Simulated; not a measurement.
# F4As2H2, a composed functional: a self-consistent calculation at fixed positions

Program: an electronic-structure code (development build), plane waves with its own PAW datasets. The cell is a known structure type with other elements put in, then strained and with its atoms displaced. It was generated, and needn't be a real material.

## Input

Lengths are in Å, energies in eV and positions fractional. Keys for the starting density, mixing and convergence are left out.

```yaml
crystal:
  lattice:
    - [4.594678, 2.724513, -0.084403]
    - [4.584358, -2.707844, -0.109022]
    - [0.108176, -0.02224, -4.969442]
  atoms:
    - { symbol: F, position: [0.426054, 0.821659, 0.911952] }
    - { symbol: F, position: [0.558485, 0.184009, 0.446831] }
    - { symbol: F, position: [0.186443, 0.559238, 0.917189] }
    - { symbol: F, position: [0.827853, 0.407362, 0.443275] }
    - { symbol: As, position: [0.141474, 0.867523, 0.995192] }
    - { symbol: As, position: [0.869882, 0.122121, 0.492616] }
    - { symbol: H, position: [0.916387, 0.078145, 0.799905] }
    - { symbol: H, position: [0.074423, 0.938884, 0.298614] }
kpoints:
  mp_grid: { grid: [4, 4, 4], shift: [0.5, 0.0, 0.0] }
magnetization:
  spin_polarized: false
scf:
  occupations: { method: fermi_dirac, width: 0.0614 }
  lower_state_search: "off"
hamiltonian:
  pseudopotentials: { kind: paw }
  xc: { exchange: b88, correlation: pbe }
basis:
  ecutwfc: 420
```

## Result

- Free energy: -12992.0620 eV per cell, -1624.0077 eV per atom (its zero depends on the PAW datasets)
- Energy extrapolated to zero smearing: -12992.0487 eV per cell
- Valence electrons: 60
- k-points at the start of the run: 32
- Spin: not polarised

Electrons near each atom are the smooth valence density's integral over a sphere (radii in Å: F 0.96, As 1.40, H 0.66). The spheres may overlap, only waves up to 11 Å⁻¹ are summed, and the values aren't ionic charges.

| Atom | Electrons |
|---|---|
| F 1 | 7.09 |
| F 2 | 6.94 |
| F 3 | 6.88 |
| F 4 | 7.18 |
| As 5 | 17.63 |
| As 6 | 18.26 |
| H 7 | 0.85 |
| H 8 | 0.90 |

Long-wave Fourier components of the smooth valence density, as its integral over the cell times exp(-iG·r), in electrons:

| h k l | d, Å | Re | Im |
|---|---|---|---|
| 0 0 1 | 4.966 | -1.00 | 1.96 |
| 1 0 0 | 4.682 | 11.6 | -1.38 |
| 0 1 0 | 4.666 | 12.8 | -0.75 |
| 1 1 0 | 4.586 | 26.2 | 0.04 |
| 0 1 1 | 3.452 | -7.21 | 28.7 |
| 1 1 1 | 3.444 | -0.30 | -1.48 |
| 1 0 1 | 3.431 | 5.82 | -30.3 |
| 1 0 -1 | 3.383 | -6.61 | -28.3 |
| 0 1 -1 | 3.351 | 5.66 | 29.6 |
| 1 1 -1 | 3.300 | -0.26 | -0.71 |
| 1 -1 0 | 2.716 | -16.2 | 0.92 |
| 2 1 0 | 2.669 | 18.2 | -0.62 |
| 1 2 0 | 2.660 | 19.3 | -0.35 |
| 0 0 2 | 2.483 | 28.5 | 16.5 |

This state isn't known to be the ground state.
